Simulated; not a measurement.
# Si2Ca4Ir4, r2SCAN: a self-consistent calculation at fixed positions

Program: an electronic-structure code (development build), plane waves with its own PAW datasets. The cell is strained, with displaced atoms. It was generated, and needn't be a real material.

## Input

Lengths are in Å, energies in eV and positions fractional. Keys for the starting density, mixing and convergence are left out.

```yaml
crystal:
  lattice:
    - [4.681852, 2.907385, -0.010316]
    - [4.679724, -2.903858, 0.004326]
    - [1.259454, 0.018536, -6.85126]
  atoms:
    - { symbol: Si, position: [0.594603, 0.435799, 0.771631] }
    - { symbol: Si, position: [0.447867, 0.514001, 0.255706] }
    - { symbol: Ca, position: [0.730617, 0.969343, 0.126592] }
    - { symbol: Ca, position: [0.013711, 0.288078, 0.341238] }
    - { symbol: Ca, position: [0.293115, 0.995437, 0.872466] }
    - { symbol: Ca, position: [0.943488, 0.721874, 0.641984] }
    - { symbol: Ir, position: [0.797173, 0.480617, 0.971143] }
    - { symbol: Ir, position: [0.482057, 0.253896, 0.517714] }
    - { symbol: Ir, position: [0.205516, 0.532734, 0.996996] }
    - { symbol: Ir, position: [0.467172, 0.8301, 0.512173] }
kpoints:
  mp_grid: { grid: [4, 4, 3], shift: [0.0, 0.5, 0.0] }
magnetization:
  spin_polarized: false
scf:
  occupations: { method: gaussian, width: 0.0546 }
  lower_state_search: "off"
hamiltonian:
  pseudopotentials: { kind: paw }
  xc: r2scan
basis:
  ecutwfc: 500
```

## Result

- Free energy: -56364.3126 eV per cell, -5636.4313 eV per atom (its zero depends on the PAW datasets)
- Energy extrapolated to zero smearing: -56364.3097 eV per cell
- Valence electrons: 116
- k-points at the start of the run: 24
- Spin: not polarised

Electrons near each atom are the smooth valence density's integral over a sphere (radii in Å: Si 1.40, Ca 1.40, Ir 1.40). The spheres may overlap, only waves up to 11 Å⁻¹ are summed, and the values aren't ionic charges.

| Atom | Electrons |
|---|---|
| Si 1 | 4.57 |
| Si 2 | 4.10 |
| Ca 3 | 8.63 |
| Ca 4 | 8.64 |
| Ca 5 | 8.74 |
| Ca 6 | 8.73 |
| Ir 7 | 16.65 |
| Ir 8 | 16.49 |
| Ir 9 | 16.42 |
| Ir 10 | 16.27 |

Long-wave Fourier components of the smooth valence density, as its integral over the cell times exp(-iG·r), in electrons:

| h k l | d, Å | Re | Im |
|---|---|---|---|
| 0 0 1 | 6.850 | 2.12 | 5.44 |
| 0 1 0 | 4.915 | -13.9 | 0.50 |
| 1 0 0 | 4.914 | -12.1 | -1.65 |
| 1 1 0 | 4.603 | -14.2 | -0.01 |
| 1 0 1 | 4.199 | 26.6 | 0.12 |
| 1 1 1 | 4.189 | 4.67 | -1.81 |
| 0 1 1 | 4.181 | -28.5 | 1.63 |
| 0 1 -1 | 3.829 | -10.5 | 4.13 |
| 1 0 -1 | 3.814 | 17.4 | 5.46 |
| 1 1 -1 | 3.535 | 0.83 | 0.81 |
| 0 0 2 | 3.425 | 36.8 | 0.38 |
| 1 1 2 | 3.023 | 17.9 | 4.22 |
| 1 0 2 | 2.954 | -5.63 | -0.61 |
| 0 1 2 | 2.941 | -0.94 | -3.83 |

This state isn't known to be the ground state.
